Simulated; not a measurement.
# Ta4B8, PBE: a self-consistent calculation at fixed positions

Program: an electronic-structure code (development build), plane waves with its own PAW datasets. The cell is a slab in vacuum. It was generated, and needn't be a real material.

## Input

Lengths are in Å, energies in eV and positions fractional. Keys for the starting density, mixing and convergence are left out.

```yaml
crystal:
  lattice:
    - [3.081019, 0.0, 0.0]
    - [-1.548755, 2.657256, 0.0]
    - [0.0, 0.0, 28.64672066]
  atoms:
    - { symbol: Ta, position: [0.993331, 0.904038, 0.29671808] }
    - { symbol: Ta, position: [0.050815, 0.053656, 0.41073859] }
    - { symbol: Ta, position: [0.949256, 0.02857, 0.5275358] }
    - { symbol: Ta, position: [0.920018, 0.94012, 0.65413643] }
    - { symbol: B, position: [0.298547, 0.633224, 0.35337897] }
    - { symbol: B, position: [0.35576, 0.636562, 0.47368808] }
    - { symbol: B, position: [0.339195, 0.718369, 0.58347315] }
    - { symbol: B, position: [0.294031, 0.61095, 0.69895021] }
    - { symbol: B, position: [0.593199, 0.232428, 0.36096876] }
    - { symbol: B, position: [0.644055, 0.32428, 0.4725138] }
    - { symbol: B, position: [0.611133, 0.327217, 0.58830156] }
    - { symbol: B, position: [0.672236, 0.402405, 0.70328192] }
kpoints:
  mp_grid: { grid: [7, 7, 1], shift: [0.0, 0.5, 0.0] }
magnetization:
  spin_polarized: false
scf:
  occupations: { method: gaussian, width: 0.2924 }
  lower_state_search: "off"
hamiltonian:
  pseudopotentials: { kind: paw }
  xc: pbe
efield:
  axis: 3
  dipole_correction: true
basis:
  ecutwfc: 420
```

## Result

- Free energy: -40977.3189 eV per cell, -3414.7766 eV per atom (its zero depends on the PAW datasets)
- Energy extrapolated to zero smearing: -40977.2282 eV per cell
- Valence electrons: 76
- k-points at the start of the run: 25
- Spin: not polarised

Electrons near each atom are the smooth valence density's integral over a sphere (radii in Å: Ta 1.40, B 1.15). The spheres may overlap, only waves up to 11 Å⁻¹ are summed, and the values aren't ionic charges.

| Atom | Electrons |
|---|---|
| Ta 1 | 11.17 |
| Ta 2 | 11.78 |
| Ta 3 | 11.77 |
| Ta 4 | 11.86 |
| B 5 | 3.57 |
| B 6 | 3.58 |
| B 7 | 3.42 |
| B 8 | 3.61 |
| B 9 | 3.66 |
| B 10 | 3.54 |
| B 11 | 3.36 |
| B 12 | 3.51 |

Long-wave Fourier components of the smooth valence density, as the integral over the cell of the density times exp(-iG·r), in electrons:

| h k l | d, Å | Re | Im |
|---|---|---|---|
| 0 0 1 | 28.647 | -51.1 | -3.27 |
| 0 0 2 | 14.323 | 4.47 | 1.41 |
| 0 0 3 | 9.549 | 16.7 | 1.53 |
| 0 0 4 | 7.162 | -4.14 | 0.37 |
| 0 0 5 | 5.729 | -11.4 | -3.64 |
| 0 0 6 | 4.774 | 7.91 | -0.14 |
| 0 0 7 | 4.092 | 4.19 | 10.7 |
| 0 0 8 | 3.581 | -6.28 | -17.5 |
| 0 0 9 | 3.183 | -1.38 | 12.7 |
| 0 0 10 | 2.865 | 5.77 | -1.44 |
| 1 -1 0 | 2.669 | 17.1 | 0.47 |
| 1 0 0 | 2.662 | 15.8 | 2.07 |
| 1 -1 1 | 2.658 | -14.8 | -4.00 |
| 1 -1 -1 | 2.658 | -8.06 | -0.37 |

This state isn't known to be the ground state.
